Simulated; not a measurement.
# Yb2Zn2Sn2, r2SCAN: a self-consistent calculation at fixed positions

Program: an electronic-structure code (development build), plane waves with its own PAW datasets. The cell matches entry 1527807 of the Crystallography Open Database, at 1.035 times its volume per atom.

## Input

Lengths are in Å, energies in eV and positions fractional. Keys for the starting density, mixing and convergence are left out.

```yaml
crystal:
  lattice:
    - [2.351446, 4.072822, 0.0]
    - [-2.351446, 4.072822, 0.0]
    - [0.0, 0.0, 7.562663]
  atoms:
    - { symbol: Yb, position: [0.0, 0.0, 0.25] }
    - { symbol: Yb, position: [0.0, 0.0, 0.75] }
    - { symbol: Zn, position: [0.3333, 0.3334, 0.0619] }
    - { symbol: Zn, position: [0.6666, 0.6667, 0.5619] }
    - { symbol: Sn, position: [0.3333, 0.3334, 0.4778] }
    - { symbol: Sn, position: [0.6666, 0.6667, 0.9778] }
kpoints:
  mp_grid: { grid: [5, 5, 3], shift: [0.0, 0.0, 0.5] }
magnetization:
  spin_polarized: false
scf:
  occupations: { method: fermi_dirac }
  lower_state_search: "off"
hamiltonian:
  pseudopotentials: { kind: paw }
  xc: r2scan
basis:
  ecutwfc: 500
```

## Result

- Free energy: -46343.9499 eV per cell, -7723.9916 eV per atom (its zero depends on the PAW datasets)
- Energy extrapolated to zero smearing: -46343.8781 eV per cell
- Valence electrons: 100
- k-points at the start of the run: 24
- Spin: not polarised

Electrons near each atom are the smooth valence density's integral over a sphere (radii in Å: Yb 1.40, Zn 1.40, Sn 1.40). The spheres may overlap, only waves up to 11 Å⁻¹ are summed, and the values aren't ionic charges.

| Atom | Electrons |
|---|---|
| Yb 1 | 22.04 |
| Yb 2 | 22.04 |
| Zn 3 | 11.24 |
| Zn 4 | 11.24 |
| Sn 5 | 12.35 |
| Sn 6 | 12.35 |

Long-wave Fourier components of the smooth valence density, as its integral over the cell times exp(-iG·r), in electrons:

| h k l | d, Å | Re | Im |
|---|---|---|---|
| 0 1 0 | 4.073 | 18.1 | 0.01 |
| 1 0 0 | 4.073 | 18.1 | -0.01 |
| 1 1 0 | 4.073 | 18.2 | 0.00 |
| 0 0 2 | 3.781 | -4.75 | -7.94 |
| 0 1 1 | 3.586 | -8.39 | 1.35 |
| 0 1 -1 | 3.586 | 8.39 | 1.35 |
| 1 0 1 | 3.586 | -8.39 | 1.35 |
| 1 0 -1 | 3.586 | 8.39 | 1.35 |
| 1 1 1 | 3.586 | 8.39 | -1.35 |
| 1 1 -1 | 3.586 | -8.39 | -1.35 |
| 0 1 2 | 2.771 | -44.3 | 3.56 |
| 0 1 -2 | 2.771 | -44.3 | -3.55 |
| 1 0 2 | 2.771 | -44.3 | 3.55 |
| 1 0 -2 | 2.771 | -44.3 | -3.56 |

This state isn't known to be the ground state.
